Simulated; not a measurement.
# C4Zr2, r2SCAN: a self-consistent calculation at fixed positions

Program: an electronic-structure code (development build), plane waves with its own PAW datasets. The cell is a known structure type with other elements put in, at an estimated volume. It was generated, and needn't be a real material.

## Input

Lengths are in Å, energies in eV and positions fractional. Keys for the starting density, mixing and convergence are left out.

```yaml
crystal:
  lattice:
    - [0.0, 3.199884, 3.199884]
    - [3.199884, 0.0, 3.199884]
    - [3.199884, 3.199884, 0.0]
  atoms:
    - { symbol: C, position: [0.625, 0.625, 0.625] }
    - { symbol: C, position: [0.125, 0.625, 0.625] }
    - { symbol: C, position: [0.625, 0.625, 0.125] }
    - { symbol: C, position: [0.625, 0.125, 0.625] }
    - { symbol: Zr, position: [0.0, 0.0, 0.0] }
    - { symbol: Zr, position: [0.25, 0.25, 0.25] }
kpoints:
  mp_grid: { grid: [5, 5, 5], shift: [0.0, 0.0, 0.0] }
magnetization:
  spin_polarized: false
scf:
  occupations: { method: fermi_dirac }
  lower_state_search: "off"
hamiltonian:
  pseudopotentials: { kind: paw }
  xc: r2scan
basis:
  ecutwfc: 500
```

## Result

- Free energy: -9385.2013 eV per cell, -1564.2002 eV per atom (its zero depends on the PAW datasets)
- Energy extrapolated to zero smearing: -9385.1639 eV per cell
- Valence electrons: 40
- k-points at the start of the run: 10
- Spin: not polarised

Electrons near each atom are the smooth valence density's integral over a sphere (radii in Å: C 1.06, Zr 1.40). The spheres may overlap, only waves up to 11 Å⁻¹ are summed, and the values aren't ionic charges.

| Atom | Electrons |
|---|---|
| C 1 | 3.42 |
| C 2 | 3.42 |
| C 3 | 3.42 |
| C 4 | 3.42 |
| Zr 5 | 10.28 |
| Zr 6 | 10.28 |

Long-wave Fourier components of the smooth valence density, as its integral over the cell times exp(-iG·r), in electrons:

| h k l | d, Å | Re | Im |
|---|---|---|---|
| 0 0 1 | 3.695 | 3.44 | -3.44 |
| 0 1 0 | 3.695 | 3.44 | -3.44 |
| 1 0 0 | 3.695 | 3.44 | -3.44 |
| 1 1 1 | 3.695 | 3.44 | 3.44 |
| 0 1 -1 | 2.263 | 7.70 | 0.00 |
| 1 0 -1 | 2.263 | 7.70 | 0.00 |
| 1 1 2 | 2.263 | 7.70 | 0.00 |
| 1 2 1 | 2.263 | 7.70 | 0.00 |
| 1 -1 0 | 2.263 | 7.70 | 0.00 |
| 2 1 1 | 2.263 | 7.70 | 0.00 |
| 1 1 -1 | 1.930 | 4.42 | -4.42 |
| 1 2 0 | 1.930 | 4.42 | 4.42 |
| 2 1 0 | 1.930 | 4.42 | 4.42 |
| 2 2 1 | 1.930 | 4.42 | -4.42 |

This state isn't known to be the ground state.
